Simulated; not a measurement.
# SnF4, r2SCAN: a self-consistent calculation at fixed positions

Program: an electronic-structure code (development build), plane waves with its own PAW datasets. The system is an isolated atom, molecule or cluster in a periodic box.

## Input

Lengths are in Å, energies in eV and positions fractional. Keys for the starting density, mixing and convergence are left out.

```yaml
crystal:
  lattice:
    - [12.544187, 0.0, 0.0]
    - [0.0, 12.544187, 0.0]
    - [0.0, 0.0, 12.544187]
  atoms:
    - { symbol: Sn, position: [0.5, 0.5, 0.5] }
    - { symbol: F, position: [0.58939957, 0.58939957, 0.58939957] }
    - { symbol: F, position: [0.58939957, 0.41060043, 0.41060043] }
    - { symbol: F, position: [0.41060043, 0.58939957, 0.41060043] }
    - { symbol: F, position: [0.41060043, 0.41060043, 0.58939957] }
kpoints:
  mp_grid: { grid: [1, 1, 1], shift: [0.0, 0.0, 0.0] }
magnetization:
  spin_polarized: false
scf:
  occupations: { method: gaussian, width: 0.0934 }
  lower_state_search: "off"
hamiltonian:
  pseudopotentials: { kind: paw }
  xc: r2scan
basis:
  ecutwfc: 500
```

## Result

- Free energy: -9277.2498 eV per cell, -1855.4500 eV per atom (its zero depends on the PAW datasets)
- Energy extrapolated to zero smearing: -9277.2498 eV per cell
- Valence electrons: 42
- k-points at the start of the run: 1
- Spin: not polarised

Electrons near each atom are the smooth valence density's integral over a sphere (radii in Å: Sn 1.40, F 0.96). The spheres may overlap, only waves up to 11 Å⁻¹ are summed, and the values aren't ionic charges.

| Atom | Electrons |
|---|---|
| Sn 1 | 12.58 |
| F 2 | 6.69 |
| F 3 | 6.69 |
| F 4 | 6.69 |
| F 5 | 6.69 |

Long-wave Fourier components of the smooth valence density, as its integral over the cell times exp(-iG·r), in electrons:

| h k l | d, Å | Re | Im |
|---|---|---|---|
| 0 0 1 | 12.544 | -36.7 | 0.00 |
| 0 1 0 | 12.544 | -36.7 | 0.00 |
| 1 0 0 | 12.544 | -36.7 | 0.00 |
| 0 1 1 | 8.870 | 32.2 | 0.00 |
| 0 1 -1 | 8.870 | 32.2 | 0.00 |
| 1 0 1 | 8.870 | 32.2 | 0.00 |
| 1 0 -1 | 8.870 | 32.2 | 0.00 |
| 1 1 0 | 8.870 | 32.2 | 0.00 |
| 1 -1 0 | 8.870 | 32.2 | 0.00 |
| 1 1 1 | 7.242 | -28.4 | -4.20 |
| 1 1 -1 | 7.242 | -28.4 | 4.20 |
| 1 -1 1 | 7.242 | -28.4 | 4.20 |
| 1 -1 -1 | 7.242 | -28.4 | -4.20 |
| 0 0 2 | 6.272 | 23.1 | 0.00 |

This state isn't known to be the ground state.
